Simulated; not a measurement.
# CoMnRuCu, LDA: a self-consistent calculation at fixed positions

Program: an electronic-structure code (development build), plane waves with its own PAW datasets. The cell is a known structure type with other elements put in, at an estimated volume, with no exact symmetry. It was generated, and needn't be a real material.

## Input

Lengths are in Å, energies in eV and positions fractional. Keys for the starting density, mixing and convergence are left out.

```yaml
crystal:
  lattice:
    - [3.73333607, -0.19313552, -0.02612344]
    - [-0.0719854, 3.85771587, 0.01722595]
    - [-0.05758555, -0.08147767, 3.83648182]
  atoms:
    - { symbol: Co, position: [0.993784327, 0.009441984, 0.993708778], spin: 2.91, spin_axis: [0.0, 0.0, 1.0] }
    - { symbol: Mn, position: [0.997166138, 0.488881808, 0.519221397], spin: 4.36, spin_axis: [0.86603, 0.0, -0.5] }
    - { symbol: Ru, position: [0.488736194, 0.997164543, 0.485860316] }
    - { symbol: Cu, position: [0.493471888, 0.497972506, 0.986087927] }
kpoints:
  mp_grid: { grid: [5, 5, 5], shift: [0.5, 0.5, 0.5] }
magnetization:
  noncollinear: true
  spin_orbit: false
scf:
  occupations: { method: gaussian, width: 0.0283 }
hamiltonian:
  pseudopotentials: { kind: paw }
  xc: lda
basis:
  ecutwfc: 420
```

## Result

The moments were held by a constraint that the input above leaves out: spin_locking {"lock_directions": true}.

- Free energy: -21215.9443 eV per cell, -5303.9861 eV per atom (its zero depends on the PAW datasets)
- Energy extrapolated to zero smearing: -21215.9430 eV per cell
- Valence electrons: 67
- k-points at the start of the run: 63
- Spin: spinor wavefunctions
- Total spin moment of the cell: about (2.7, 0.0, 0.4) μB

Electrons near each atom are the smooth valence density's integral over a sphere (radii in Å: Co 1.39, Mn 1.40, Ru 1.40, Cu 1.40). The spheres may overlap, only waves up to 11 Å⁻¹ are summed, and the values aren't ionic charges. The spin moments are the program's own, under a smooth weight round each atom that overlaps its neighbours', so an atom can show some of a neighbour's spin and they needn't add up to the total.

| Atom | Electrons | Spin moment (x, y, z), μB |
|---|---|---|
| Co 1 | 16.58 | 0.01, 0.00, 1.34 |
| Mn 2 | 14.45 | 2.55, 0.00, -1.47 |
| Ru 3 | 15.10 | -0.06, 0.00, 0.48 |
| Cu 4 | 18.71 | 0.07, 0.00, 0.04 |

Long-wave Fourier components of the smooth valence density, as its integral over the cell times exp(-iG·r), in electrons:

| h k l | d, Å | Re | Im |
|---|---|---|---|
| 0 1 0 | 3.848 | -2.17 | -1.66 |
| 0 0 1 | 3.836 | 6.66 | 2.35 |
| 1 0 0 | 3.728 | -1.75 | -0.71 |
| 1 -1 0 | 2.778 | 7.28 | 1.63 |
| 0 1 -1 | 2.742 | -1.18 | 2.34 |
| 1 0 -1 | 2.704 | -2.86 | -0.86 |
| 0 1 1 | 2.693 | -0.84 | -3.02 |
| 1 0 1 | 2.645 | -3.00 | 1.50 |
| 1 1 0 | 2.588 | 7.49 | -1.06 |
| 1 -1 -1 | 2.253 | 38.0 | 0.21 |
| 1 -1 1 | 2.246 | 37.6 | 2.40 |
| 1 1 -1 | 2.173 | 36.6 | 0.65 |
| 1 1 1 | 2.119 | 35.7 | 2.70 |
| 0 2 0 | 1.924 | 32.6 | 0.38 |
